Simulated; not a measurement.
# Ag2Hg2As2S6, PBE: a self-consistent calculation at fixed positions

Program: an electronic-structure code (development build), plane waves with its own PAW datasets. The cell matches entry 9000870 of the Crystallography Open Database, at 1.045 times its volume per atom.

## Input

Lengths are in Å, energies in eV and positions fractional. Keys for the starting density, mixing and convergence are left out.

```yaml
crystal:
  lattice:
    - [-7.846486, 0.0, 0.0]
    - [-1.433039, -5.726047, 3.050885]
    - [-1.433039, 5.726047, 3.050885]
  atoms:
    - { symbol: Ag, position: [0.75, 0.9779, 0.0221] }
    - { symbol: Ag, position: [0.25, 0.0221, 0.9779] }
    - { symbol: Hg, position: [0.2109, 0.7083, 0.3415] }
    - { symbol: Hg, position: [0.7109, 0.3415, 0.7083] }
    - { symbol: As, position: [0.7126, 0.6672, 0.3718] }
    - { symbol: As, position: [0.2126, 0.3718, 0.6672] }
    - { symbol: S, position: [0.5786, 0.4229, 0.4407] }
    - { symbol: S, position: [0.0786, 0.4407, 0.4229] }
    - { symbol: S, position: [0.0172, 0.1856, 0.7538] }
    - { symbol: S, position: [0.5172, 0.7538, 0.1856] }
    - { symbol: S, position: [0.5631, 0.0225, 0.7669] }
    - { symbol: S, position: [0.0631, 0.7669, 0.0225] }
kpoints:
  mp_grid: { grid: [3, 4, 4], shift: [0.0, 0.5, 0.5] }
magnetization:
  spin_polarized: false
scf:
  occupations: { method: fermi_dirac }
  lower_state_search: "off"
hamiltonian:
  pseudopotentials: { kind: paw }
  xc: pbe
basis:
  ecutwfc: 420
```

## Result

- Free energy: -57934.1722 eV per cell, -4827.8477 eV per atom (its zero depends on the PAW datasets)
- Energy extrapolated to zero smearing: -57934.1719 eV per cell
- Valence electrons: 144
- k-points at the start of the run: 16
- Spin: not polarised

Electrons near each atom are the smooth valence density's integral over a sphere (radii in Å: Ag 1.40, Hg 1.40, As 1.40, S 1.32). The spheres may overlap, only waves up to 11 Å⁻¹ are summed, and the values aren't ionic charges.

| Atom | Electrons |
|---|---|
| Ag 1 | 17.96 |
| Ag 2 | 17.96 |
| Hg 3 | 18.55 |
| Hg 4 | 18.55 |
| As 5 | 14.05 |
| As 6 | 14.05 |
| S 7 | 5.34 |
| S 8 | 5.34 |
| S 9 | 5.29 |
| S 10 | 5.29 |
| S 11 | 5.33 |
| S 12 | 5.33 |

Long-wave Fourier components of the smooth valence density, as its integral over the cell times exp(-iG·r), in electrons:

| h k l | d, Å | Re | Im |
|---|---|---|---|
| 0 1 -1 | 5.726 | 2.27 | 0.00 |
| 0 0 1 | 5.385 | 2.39 | 4.53 |
| 0 1 0 | 5.385 | 2.39 | 4.53 |
| 1 0 1 | 5.369 | -4.85 | 1.62 |
| 1 1 0 | 5.369 | 4.85 | -1.62 |
| 1 1 -1 | 4.458 | -6.39 | 3.05 |
| 1 -1 1 | 4.458 | 6.39 | -3.05 |
| 1 0 -1 | 3.678 | 6.21 | 0.38 |
| 1 -1 0 | 3.678 | -6.21 | -0.38 |
| 2 0 1 | 3.663 | -4.34 | 11.3 |
| 2 1 0 | 3.663 | -4.34 | 11.3 |
| 2 0 0 | 3.551 | -57.6 | -34.8 |
| 0 1 -2 | 3.236 | 56.4 | 12.0 |
| 0 2 -1 | 3.236 | 56.4 | -12.0 |

This state isn't known to be the ground state.
